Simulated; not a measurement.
# NdB2Ru3, PBE: a self-consistent calculation at fixed positions

Program: an electronic-structure code (development build), plane waves with its own PAW datasets. The cell matches entry 4331428 of the Crystallography Open Database, at 1.026 times its volume per atom.

## Input

Lengths are in Å, energies in eV and positions fractional. Keys for the starting density, mixing and convergence are left out.

```yaml
crystal:
  lattice:
    - [5.585836, 0.0, 0.0]
    - [-2.792918, 4.837477, 0.0]
    - [0.0, 0.0, 3.036]
  atoms:
    - { symbol: Nd, position: [0.0, 0.0, 0.0] }
    - { symbol: B, position: [0.3333, 0.6667, 0.0] }
    - { symbol: B, position: [0.6666, 0.3333, 0.0] }
    - { symbol: Ru, position: [0.5, 0.0, 0.5] }
    - { symbol: Ru, position: [0.5, 0.5, 0.5] }
    - { symbol: Ru, position: [0.0, 0.5, 0.5] }
kpoints:
  mp_grid: { grid: [4, 4, 6], shift: [0.0, 0.0, 0.5] }
magnetization:
  spin_polarized: false
scf:
  occupations: { method: fermi_dirac }
  lower_state_search: "off"
hamiltonian:
  pseudopotentials: { kind: paw }
  xc: pbe
basis:
  ecutwfc: 420
```

## Result

- Free energy: -25280.3773 eV per cell, -4213.3962 eV per atom (its zero depends on the PAW datasets)
- Energy extrapolated to zero smearing: -25280.1507 eV per cell
- Valence electrons: 68
- k-points at the start of the run: 21
- Spin: not polarised

Electrons near each atom are the smooth valence density's integral over a sphere (radii in Å: Nd 1.40, B 1.15, Ru 1.40). The spheres may overlap, only waves up to 11 Å⁻¹ are summed, and the values aren't ionic charges.

| Atom | Electrons |
|---|---|
| Nd 1 | 11.64 |
| B 2 | 3.08 |
| B 3 | 3.08 |
| Ru 4 | 15.41 |
| Ru 5 | 15.41 |
| Ru 6 | 15.41 |

Long-wave Fourier components of the smooth valence density, as its integral over the cell times exp(-iG·r), in electrons:

| h k l | d, Å | Re | Im |
|---|---|---|---|
| 0 1 0 | 4.838 | -5.13 | 0.00 |
| 1 0 0 | 4.838 | -5.13 | 0.00 |
| 1 -1 0 | 4.838 | -5.13 | 0.00 |
| 0 0 1 | 3.036 | -19.8 | 0.00 |
| 1 1 0 | 2.793 | -0.83 | 0.00 |
| 1 -2 0 | 2.793 | -0.83 | 0.00 |
| 2 -1 0 | 2.793 | -0.83 | 0.00 |
| 0 1 1 | 2.571 | 12.4 | 0.00 |
| 0 1 -1 | 2.571 | 12.4 | 0.00 |
| 1 0 1 | 2.571 | 12.4 | 0.00 |
| 1 0 -1 | 2.571 | 12.4 | 0.00 |
| 1 -1 1 | 2.571 | 12.4 | 0.00 |
| 1 -1 -1 | 2.571 | 12.4 | 0.00 |
| 0 2 0 | 2.419 | 26.5 | 0.00 |

This state isn't known to be the ground state.
